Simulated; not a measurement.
# N2CrLi, a composed functional: a self-consistent calculation at fixed positions

Program: an electronic-structure code (development build), plane waves with its own PAW datasets. The cell is a known structure type with other elements put in, at an estimated volume. It was generated, and needn't be a real material.

## Input

Lengths are in Å, energies in eV and positions fractional. Keys for the starting density, mixing and convergence are left out.

```yaml
crystal:
  lattice:
    - [2.84994387, 0.0, 0.0]
    - [-1.42497244, 2.46812396, 0.0]
    - [-1.42497244, 0.82270765, 4.72037572]
  atoms:
    - { symbol: "N", position: [0.2417, 0.7583, 0.7251] }
    - { symbol: "N", position: [0.7583, 0.2417, 0.2749] }
    - { symbol: Cr, position: [0.5, 0.5, 0.5] }
    - { symbol: Li, position: [0.0, 0.0, 0.0] }
kpoints:
  mp_grid: { grid: [7, 7, 4], shift: [0.5, 0.5, 0.0] }
magnetization:
  spin_polarized: false
scf:
  occupations: { method: gaussian, width: 0.2693 }
  lower_state_search: "off"
hamiltonian:
  pseudopotentials: { kind: paw }
  xc: { exchange: pbe, correlation: lyp }
basis:
  ecutwfc: 420
```

## Result

- Free energy: -4353.4226 eV per cell, -1088.3556 eV per atom (its zero depends on the PAW datasets)
- Energy extrapolated to zero smearing: -4353.3538 eV per cell
- Valence electrons: 27
- k-points at the start of the run: 60
- Spin: not polarised

Electrons near each atom are the smooth valence density's integral over a sphere (radii in Å: N 1.02, Cr 1.40, Li 1.40). The spheres may overlap, only waves up to 11 Å⁻¹ are summed, and the values aren't ionic charges.

| Atom | Electrons |
|---|---|
| N 1 | 4.94 |
| N 2 | 4.94 |
| Cr 3 | 14.67 |
| Li 4 | 3.66 |

Long-wave Fourier components of the smooth valence density, as its integral over the cell times exp(-iG·r), in electrons:

| h k l | d, Å | Re | Im |
|---|---|---|---|
| 0 0 1 | 4.720 | -10.5 | 0.00 |
| 1 -1 -1 | 2.432 | -5.98 | 0.00 |
| 0 1 0 | 2.432 | -5.98 | 0.00 |
| 1 0 0 | 2.432 | -5.98 | 0.00 |
| 0 0 2 | 2.360 | 4.25 | 0.00 |
| 0 1 1 | 2.331 | 4.02 | 0.00 |
| 1 0 -1 | 2.331 | 4.02 | 0.00 |
| 1 -1 0 | 2.331 | 4.02 | 0.00 |
| 1 -1 -2 | 2.025 | 12.3 | 0.00 |
| 0 1 -1 | 2.025 | 12.3 | 0.00 |
| 1 0 1 | 2.025 | 12.3 | 0.00 |
| 0 1 2 | 1.861 | -3.65 | 0.00 |
| 1 0 -2 | 1.861 | -3.65 | 0.00 |
| 1 -1 1 | 1.861 | -3.65 | 0.00 |

This state isn't known to be the ground state.
